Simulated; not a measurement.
# Yb2Fe4, r2SCAN: a self-consistent calculation at fixed positions

Program: an electronic-structure code (development build), plane waves with its own PAW datasets. The cell matches entry 1523019 of the Crystallography Open Database, at 0.989 times its volume per atom.

## Input

Lengths are in Å, energies in eV and positions fractional. Keys for the starting density, mixing and convergence are left out.

```yaml
crystal:
  lattice:
    - [0.0, 3.60226768, 3.60226768]
    - [3.60226768, 0.0, 3.60226768]
    - [3.60226768, 3.60226768, 0.0]
  atoms:
    - { symbol: Yb, position: [0.0, 0.0, 0.0] }
    - { symbol: Yb, position: [0.25, 0.25, 0.25] }
    - { symbol: Fe, position: [0.625, 0.625, 0.625] }
    - { symbol: Fe, position: [0.125, 0.625, 0.625] }
    - { symbol: Fe, position: [0.625, 0.625, 0.125] }
    - { symbol: Fe, position: [0.625, 0.125, 0.625] }
kpoints:
  mp_grid: { grid: [4, 4, 4], shift: [0.0, 0.0, 0.0] }
magnetization:
  spin_polarized: false
scf:
  occupations: { method: fermi_dirac, width: 0.0109 }
  lower_state_search: standard
hamiltonian:
  pseudopotentials: { kind: paw }
  xc: r2scan
basis:
  ecutwfc: 500
```

## Result

- Free energy: -45551.2026 eV per cell, -7591.8671 eV per atom (its zero depends on the PAW datasets)
- Energy extrapolated to zero smearing: -45551.1970 eV per cell
- Valence electrons: 112
- k-points at the start of the run: 8
- Spin: not polarised

Electrons near each atom are the smooth valence density's integral over a sphere (radii in Å: Yb 1.40, Fe 1.40). The spheres may overlap, only waves up to 11 Å⁻¹ are summed, and the values aren't ionic charges.

| Atom | Electrons |
|---|---|
| Yb 1 | 22.22 |
| Yb 2 | 22.22 |
| Fe 3 | 15.80 |
| Fe 4 | 15.80 |
| Fe 5 | 15.80 |
| Fe 6 | 15.80 |

Long-wave Fourier components of the smooth valence density, as its integral over the cell times exp(-iG·r), in electrons:

| h k l | d, Å | Re | Im |
|---|---|---|---|
| 0 1 0 | 4.160 | 0.43 | -0.43 |
| 1 0 0 | 4.160 | 0.43 | -0.43 |
| 0 0 1 | 4.160 | 0.43 | -0.43 |
| 1 1 1 | 4.160 | 0.43 | 0.43 |
| 1 -1 0 | 2.547 | 29.4 | 0.00 |
| 0 1 -1 | 2.547 | 29.4 | 0.00 |
| 1 0 -1 | 2.547 | 29.4 | 0.00 |
| 1 2 1 | 2.547 | 29.4 | 0.00 |
| 2 1 1 | 2.547 | 29.4 | 0.00 |
| 1 1 2 | 2.547 | 29.4 | 0.00 |
| 0 2 1 | 2.172 | 25.7 | 25.7 |
| 1 1 -1 | 2.172 | 25.7 | -25.7 |
| 1 2 0 | 2.172 | 25.7 | 25.7 |
| 1 -1 1 | 2.172 | 25.7 | -25.7 |

This state isn't known to be the ground state.
